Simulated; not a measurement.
# Mn4C4O12, PBE +U: a self-consistent calculation at fixed positions

Program: an electronic-structure code (development build), plane waves with its own PAW datasets. The cell is a known structure type with other elements put in, at an estimated volume. It was generated, and needn't be a real material.

## Input

Lengths are in Å, energies in eV and positions fractional. Keys for the starting density, mixing and convergence are left out.

```yaml
crystal:
  lattice:
    - [2.40051019, 4.15780894, 0.0]
    - [7.20153056, -4.15780894, 0.0]
    - [-2.40051019, 1.38593631, 5.25294271]
  atoms:
    - { symbol: Mn, position: [0.0, 0.0, 0.0] }
    - { symbol: Mn, position: [0.5, 0.5, 0.0] }
    - { symbol: Mn, position: [0.0, 0.5, 0.5] }
    - { symbol: Mn, position: [0.5, 0.0, 0.5] }
    - { symbol: C, position: [0.0, 0.25, 0.75] }
    - { symbol: C, position: [0.5, 0.75, 0.75] }
    - { symbol: C, position: [0.0, 0.75, 0.25] }
    - { symbol: C, position: [0.5, 0.25, 0.25] }
    - { symbol: O, position: [0.137135, 0.387135, 0.75] }
    - { symbol: O, position: [0.637135, 0.887135, 0.75] }
    - { symbol: O, position: [0.137135, 0.112865, 0.75] }
    - { symbol: O, position: [0.637135, 0.612865, 0.75] }
    - { symbol: O, position: [0.22573, 0.75, 0.75] }
    - { symbol: O, position: [0.72573, 0.25, 0.75] }
    - { symbol: O, position: [0.362865, 0.112865, 0.25] }
    - { symbol: O, position: [0.862865, 0.612865, 0.25] }
    - { symbol: O, position: [0.362865, 0.387135, 0.25] }
    - { symbol: O, position: [0.862865, 0.887135, 0.25] }
    - { symbol: O, position: [0.27427, 0.75, 0.25] }
    - { symbol: O, position: [0.77427, 0.25, 0.25] }
kpoints:
  mp_grid: { grid: [4, 3, 4], shift: [0.0, 0.0, 0.0] }
magnetization:
  spin_polarized: true
scf:
  occupations: { method: fermi_dirac, width: 0.1015 }
hamiltonian:
  pseudopotentials: { kind: paw }
  xc: pbe
  hubbard:
    projectors: all-electron-ortho-atomic
    sites: [{ species: Mn, l: d, u: 6.62, j: 0.77 }]
basis:
  ecutwfc: 420
```

## Result

- Free energy: -23404.0256 eV per cell, -1170.2013 eV per atom (its zero depends on the PAW datasets)
- Energy extrapolated to zero smearing: -23404.0256 eV per cell
- Valence electrons: 148
- k-points at the start of the run: 26 (the crystal's symmetry wasn't imposed)
- Spin: collinear
- Total spin moment of the cell: about 0.0 μB

Electrons near each atom are the smooth valence density's integral over a sphere (radii in Å: Mn 1.40, C 1.06, O 0.95). The spheres may overlap, only waves up to 11 Å⁻¹ are summed, and the values aren't ionic charges. The spin moments are the program's own, from other spheres that don't overlap.

| Atom | Electrons | Spin moment, μB |
|---|---|---|
| Mn 1 | 13.99 | -4.31 |
| Mn 2 | 13.99 | -4.31 |
| Mn 3 | 13.99 | 4.31 |
| Mn 4 | 13.99 | 4.31 |
| C 5 | 5.61 | 0.00 |
| C 6 | 5.61 | 0.00 |
| C 7 | 5.61 | 0.00 |
| C 8 | 5.61 | 0.00 |
| O 9 | 5.94 | 0.00 |
| O 10 | 5.94 | 0.00 |
| O 11 | 5.94 | 0.00 |
| O 12 | 5.94 | 0.00 |
| O 13 | 5.94 | 0.00 |
| O 14 | 5.94 | 0.00 |
| O 15 | 5.94 | 0.00 |
| O 16 | 5.94 | 0.00 |
| O 17 | 5.94 | 0.00 |
| O 18 | 5.94 | 0.00 |
| O 19 | 5.94 | 0.00 |
| O 20 | 5.94 | 0.00 |

Long-wave Fourier components of the smooth valence density, as its integral over the cell times exp(-iG·r), in electrons:

| h k l | d, Å | Re | Im |
|---|---|---|---|
| 1 -1 1 | 3.677 | 22.0 | 0.00 |
| 1 1 -1 | 3.677 | 22.0 | 0.00 |
| 0 2 0 | 3.677 | 22.0 | 0.00 |
| 1 -1 -1 | 2.860 | 59.5 | 0.00 |
| 0 2 -2 | 2.860 | 59.5 | 0.00 |
| 1 1 1 | 2.860 | 59.5 | 0.00 |
| 0 0 2 | 2.627 | -17.8 | 0.00 |
| 2 0 0 | 2.401 | 22.6 | 0.00 |
| 1 -3 1 | 2.401 | 22.6 | 0.00 |
| 1 3 -1 | 2.401 | 22.6 | 0.00 |
| 2 0 -1 | 2.183 | -30.9 | 0.00 |
| 2 0 1 | 2.183 | 30.9 | 0.00 |
| 1 -3 0 | 2.183 | 30.9 | 0.00 |
| 1 -3 2 | 2.183 | -30.9 | 0.00 |

This state isn't known to be the ground state.
